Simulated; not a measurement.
# H6Y2O6, a composed functional: a self-consistent calculation at fixed positions

Program: an electronic-structure code (development build), plane waves with its own PAW datasets. The cell is a known structure type with other elements put in, at an estimated volume. It was generated, and needn't be a real material.

## Input

Lengths are in Å, energies in eV and positions fractional. Keys for the starting density, mixing and convergence are left out.

```yaml
crystal:
  lattice:
    - [6.358546, 0.0, 0.0]
    - [-3.179273, 5.506666, 0.0]
    - [0.0, 0.0, 3.592278]
  atoms:
    - { symbol: H, position: [0.23, 0.14, 0.25] }
    - { symbol: H, position: [0.09, 0.23, 0.75] }
    - { symbol: H, position: [0.86, 0.09, 0.25] }
    - { symbol: H, position: [0.77, 0.86, 0.75] }
    - { symbol: H, position: [0.91, 0.77, 0.25] }
    - { symbol: H, position: [0.14, 0.91, 0.75] }
    - { symbol: "Y", position: [0.33333, 0.66667, 0.25] }
    - { symbol: "Y", position: [0.66666, 0.33333, 0.75] }
    - { symbol: O, position: [0.3945, 0.3101, 0.25] }
    - { symbol: O, position: [0.0844, 0.3945, 0.75] }
    - { symbol: O, position: [0.6899, 0.0844, 0.25] }
    - { symbol: O, position: [0.6055, 0.6899, 0.75] }
    - { symbol: O, position: [0.9156, 0.6055, 0.25] }
    - { symbol: O, position: [0.3101, 0.9156, 0.75] }
kpoints:
  mp_grid: { grid: [3, 3, 5], shift: [0.0, 0.0, 0.5] }
magnetization:
  spin_polarized: false
scf:
  occupations: { method: cold, width: 0.1855 }
  lower_state_search: "off"
hamiltonian:
  pseudopotentials: { kind: paw }
  xc: { exchange: { slater: 0.37, pbe: 0.63 }, correlation: vwn5 }
basis:
  ecutwfc: 420
```

## Result

- Free energy: -11192.8709 eV per cell, -799.4908 eV per atom (its zero depends on the PAW datasets)
- Energy extrapolated to zero smearing: -11192.8709 eV per cell
- Valence electrons: 64
- k-points at the start of the run: 9
- Spin: not polarised

Electrons near each atom are the smooth valence density's integral over a sphere (radii in Å: H 0.66, Y 1.40, O 0.95). The spheres may overlap, only waves up to 11 Å⁻¹ are summed, and the values aren't ionic charges.

| Atom | Electrons |
|---|---|
| H 1 | 0.85 |
| H 2 | 0.85 |
| H 3 | 0.85 |
| H 4 | 0.85 |
| H 5 | 0.85 |
| H 6 | 0.85 |
| Y 7 | 8.77 |
| Y 8 | 8.77 |
| O 9 | 5.77 |
| O 10 | 5.77 |
| O 11 | 5.77 |
| O 12 | 5.77 |
| O 13 | 5.77 |
| O 14 | 5.77 |

Long-wave Fourier components of the smooth valence density, as its integral over the cell times exp(-iG·r), in electrons:

| h k l | d, Å | Re | Im |
|---|---|---|---|
| 0 1 0 | 5.507 | -9.28 | 0.00 |
| 1 0 0 | 5.507 | -9.28 | 0.00 |
| 1 -1 0 | 5.507 | -9.28 | 0.00 |
| 1 1 0 | 3.179 | 0.27 | 0.00 |
| 1 -2 0 | 3.179 | 0.27 | 0.00 |
| 2 -1 0 | 3.179 | 0.27 | 0.00 |
| 0 1 1 | 3.009 | 1.36 | 0.00 |
| 0 1 -1 | 3.009 | -1.36 | 0.00 |
| 1 0 1 | 3.009 | -1.36 | 0.00 |
| 1 0 -1 | 3.009 | 1.36 | 0.00 |
| 1 -1 1 | 3.009 | 1.36 | 0.00 |
| 1 -1 -1 | 3.009 | -1.36 | 0.00 |
| 0 2 0 | 2.753 | -5.65 | 0.00 |
| 2 0 0 | 2.753 | -5.65 | 0.00 |

This state isn't known to be the ground state.
